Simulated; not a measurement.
# Se4In2Cd, PBE: a self-consistent calculation at fixed positions

Program: an electronic-structure code (development build), plane waves with its own PAW datasets. The cell is a known structure type with other elements put in, then strained and with its atoms displaced. It was generated, and needn't be a real material.

## Input

Lengths are in Å, energies in eV and positions fractional. Keys for the starting density, mixing and convergence are left out.

```yaml
crystal:
  lattice:
    - [0.040906, 6.067457, -0.016101]
    - [6.082967, 0.040906, -0.056926]
    - [3.114831, 3.069142, -5.60682]
  atoms:
    - { symbol: Se, position: [0.389191, 0.448751, 0.743982] }
    - { symbol: Se, position: [0.543171, 0.08408, 0.282882] }
    - { symbol: Se, position: [0.829692, 0.851332, 0.725072] }
    - { symbol: Se, position: [0.15703, 0.55494, 0.323203] }
    - { symbol: In, position: [0.769094, 0.224012, 0.518741] }
    - { symbol: In, position: [0.447078, 0.454462, 0.070119] }
    - { symbol: Cd, position: [0.011308, 0.953302, 0.001042] }
kpoints:
  mp_grid: { grid: [4, 4, 3], shift: [0.0, 0.0, 0.0] }
magnetization:
  spin_polarized: false
scf:
  occupations: { method: tetrahedron }
  lower_state_search: "off"
hamiltonian:
  pseudopotentials: { kind: paw }
  xc: pbe
basis:
  ecutwfc: 420
```

## Result

- Free energy: -41326.9152 eV per cell, -5903.8450 eV per atom (its zero depends on the PAW datasets)
- Valence electrons: 110
- k-points at the start of the run: 26
- Spin: not polarised

Electrons near each atom are the smooth valence density's integral over a sphere (radii in Å: Se 1.40, In 1.40, Cd 1.40). The spheres may overlap, only waves up to 11 Å⁻¹ are summed, and the values aren't ionic charges.

| Atom | Electrons |
|---|---|
| Se 1 | 14.93 |
| Se 2 | 15.06 |
| Se 3 | 15.23 |
| Se 4 | 15.27 |
| In 5 | 11.62 |
| In 6 | 11.96 |
| Cd 7 | 18.48 |

Long-wave Fourier components of the smooth valence density, as its integral over the cell times exp(-iG·r), in electrons:

| h k l | d, Å | Re | Im |
|---|---|---|---|
| 0 0 1 | 5.569 | 4.60 | -1.76 |
| 0 1 1 | 5.381 | -1.15 | 9.61 |
| 1 0 1 | 5.340 | -6.99 | -5.36 |
| 1 0 0 | 5.316 | -1.32 | 1.14 |
| 0 1 0 | 5.296 | 2.13 | -3.89 |
| 1 1 1 | 4.324 | 17.2 | 9.18 |
| 1 -1 0 | 4.267 | 17.3 | 8.39 |
| 1 1 2 | 3.444 | 29.9 | -40.4 |
| 1 -1 -1 | 3.403 | 35.9 | -47.5 |
| 1 1 0 | 3.388 | 19.4 | 48.9 |
| 1 -1 1 | 3.372 | 30.4 | 27.4 |
| 0 1 2 | 3.196 | 9.97 | -7.58 |
| 1 0 2 | 3.174 | 28.3 | 10.6 |
| 1 0 -1 | 3.160 | 15.2 | -13.6 |

This state isn't known to be the ground state.
